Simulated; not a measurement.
# SnCoS4Cu2, r2SCAN: a self-consistent calculation at fixed positions

Program: an electronic-structure code (development build), plane waves with its own PAW datasets. The cell is strained, with displaced atoms. It was generated, and needn't be a real material.

## Input

Lengths are in Å, energies in eV and positions fractional. Keys for the starting density, mixing and convergence are left out.

```yaml
crystal:
  lattice:
    - [-0.010381, 5.406048, 0.013039]
    - [5.563067, -0.010381, 0.078007]
    - [2.698351, 2.684798, -5.376186]
  atoms:
    - { symbol: Sn, position: [0.489033, 0.511106, 0.018128] }
    - { symbol: Co, position: [0.975918, 0.037999, 0.980809] }
    - { symbol: S, position: [0.322548, 0.345848, 0.794164] }
    - { symbol: S, position: [0.595627, 0.082108, 0.323721] }
    - { symbol: S, position: [0.880452, 0.860476, 0.767843] }
    - { symbol: S, position: [0.072996, 0.611519, 0.284181] }
    - { symbol: Cu, position: [0.792842, 0.268469, 0.480397] }
    - { symbol: Cu, position: [0.246285, 0.72579, 0.514921] }
kpoints:
  mp_grid: { grid: [4, 4, 4], shift: [0.0, 0.0, 0.5] }
magnetization:
  spin_polarized: false
scf:
  occupations: { method: methfessel_paxton, width: 0.1009 }
  lower_state_search: "off"
hamiltonian:
  pseudopotentials: { kind: paw }
  xc: r2scan
basis:
  ecutwfc: 500
```

## Result

- Free energy: -28056.9266 eV per cell, -3507.1158 eV per atom (its zero depends on the PAW datasets)
- Energy extrapolated to zero smearing: -28056.9252 eV per cell
- Valence electrons: 93
- k-points at the start of the run: 32
- Spin: not polarised

Electrons near each atom are the smooth valence density's integral over a sphere (radii in Å: Sn 1.40, Co 1.39, S 1.32, Cu 1.40). The spheres may overlap, only waves up to 11 Å⁻¹ are summed, and the values aren't ionic charges.

| Atom | Electrons |
|---|---|
| Sn 1 | 12.28 |
| Co 2 | 16.66 |
| S 3 | 5.50 |
| S 4 | 5.36 |
| S 5 | 5.48 |
| S 6 | 5.59 |
| Cu 7 | 18.85 |
| Cu 8 | 18.65 |

Long-wave Fourier components of the smooth valence density, as the integral over the cell of the density times exp(-iG·r), in electrons:

| h k l | d, Å | Re | Im |
|---|---|---|---|
| 0 0 1 | 5.420 | -9.20 | 0.41 |
| 0 1 0 | 5.006 | -0.14 | -2.46 |
| 0 1 1 | 4.892 | 4.58 | 0.25 |
| 1 0 0 | 4.847 | 10.4 | 0.45 |
| 1 0 1 | 4.828 | 4.01 | 3.89 |
| 1 -1 0 | 3.884 | -9.16 | 10.7 |
| 1 1 1 | 3.869 | -7.86 | 2.22 |
| 1 1 0 | 3.184 | 45.8 | 6.47 |
| 1 -1 1 | 3.182 | 51.7 | 13.8 |
| 1 -1 -1 | 3.133 | 52.9 | -9.61 |
| 1 1 2 | 3.115 | 48.3 | -12.9 |
| 0 1 -1 | 3.070 | 9.42 | -5.15 |
| 1 0 -1 | 3.011 | -2.95 | -1.35 |
| 1 0 2 | 2.997 | 0.03 | 5.78 |

This state isn't known to be the ground state. Spin polarisation was switched off, and a magnetic state may lie much lower.
